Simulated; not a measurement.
# PbCu6O8, r2SCAN: a self-consistent calculation at fixed positions

Program: an electronic-structure code (development build), plane waves with its own PAW datasets. The cell is strained, with displaced atoms. It was generated, and needn't be a real material.

## Input

Lengths are in Å, energies in eV and positions fractional. Keys for the starting density, mixing and convergence are left out.

```yaml
crystal:
  lattice:
    - [-0.140097, 4.222592, 4.318596]
    - [4.478607, -0.257757, 4.436256]
    - [4.268809, 4.130455, -0.04796]
  atoms:
    - { symbol: Pb, position: [0.997429, 0.007853, 0.006727] }
    - { symbol: Cu, position: [0.49187, 0.997678, 0.008283] }
    - { symbol: Cu, position: [0.498513, 0.00443, 0.50601] }
    - { symbol: Cu, position: [0.010859, 0.492792, 0.496666] }
    - { symbol: Cu, position: [0.005467, 0.493798, 0.003637] }
    - { symbol: Cu, position: [0.501893, 0.486944, 0.004275] }
    - { symbol: Cu, position: [0.995125, 0.99904, 0.493663] }
    - { symbol: O, position: [0.257182, 0.235837, 0.253221] }
    - { symbol: O, position: [0.750797, 0.748518, 0.743816] }
    - { symbol: O, position: [0.739989, 0.243584, 0.254329] }
    - { symbol: O, position: [0.25687, 0.752976, 0.244579] }
    - { symbol: O, position: [0.248464, 0.745714, 0.747665] }
    - { symbol: O, position: [0.745917, 0.251557, 0.748434] }
    - { symbol: O, position: [0.247874, 0.253518, 0.750218] }
    - { symbol: O, position: [0.738671, 0.749039, 0.25477] }
kpoints:
  mp_grid: { grid: [4, 4, 4], shift: [0.0, 0.0, 0.5] }
magnetization:
  spin_polarized: false
scf:
  occupations: { method: fermi_dirac }
  lower_state_search: "off"
hamiltonian:
  pseudopotentials: { kind: paw }
  xc: r2scan
basis:
  ecutwfc: 500
```

## Result

- Free energy: -56243.1719 eV per cell, -3749.5448 eV per atom (its zero depends on the PAW datasets)
- Energy extrapolated to zero smearing: -56243.0123 eV per cell
- Valence electrons: 176
- k-points at the start of the run: 32
- Spin: not polarised

Electrons near each atom are the smooth valence density's integral over a sphere (radii in Å: Pb 1.40, Cu 1.40, O 0.95). The spheres may overlap, only waves up to 11 Å⁻¹ are summed, and the values aren't ionic charges.

| Atom | Electrons |
|---|---|
| Pb 1 | 12.26 |
| Cu 2 | 18.47 |
| Cu 3 | 18.46 |
| Cu 4 | 18.34 |
| Cu 5 | 18.34 |
| Cu 6 | 18.36 |
| Cu 7 | 18.44 |
| O 8 | 5.61 |
| O 9 | 5.57 |
| O 10 | 5.64 |
| O 11 | 5.60 |
| O 12 | 5.56 |
| O 13 | 5.57 |
| O 14 | 5.62 |
| O 15 | 5.56 |

Long-wave Fourier components of the smooth valence density, as the integral over the cell of the density times exp(-iG·r), in electrons:

| h k l | d, Å | Re | Im |
|---|---|---|---|
| 0 1 0 | 5.286 | 11.3 | -3.44 |
| 1 0 0 | 5.100 | 9.43 | -1.87 |
| 0 0 1 | 4.959 | 9.92 | -2.53 |
| 1 1 1 | 4.883 | 10.0 | -2.22 |
| 0 1 1 | 4.433 | -22.8 | -2.37 |
| 1 1 0 | 4.399 | -22.8 | 0.83 |
| 1 0 1 | 4.293 | -22.7 | -0.77 |
| 1 -1 0 | 3.214 | -21.8 | 0.87 |
| 1 2 1 | 3.143 | -21.6 | -6.40 |
| 0 1 -1 | 3.131 | -21.6 | 0.12 |
| 1 0 -1 | 3.102 | -21.5 | -0.82 |
| 2 1 1 | 3.017 | -21.4 | -0.57 |
| 1 1 2 | 2.968 | -21.4 | 2.99 |
| 0 2 1 | 2.745 | 6.20 | 0.40 |

This state isn't known to be the ground state.
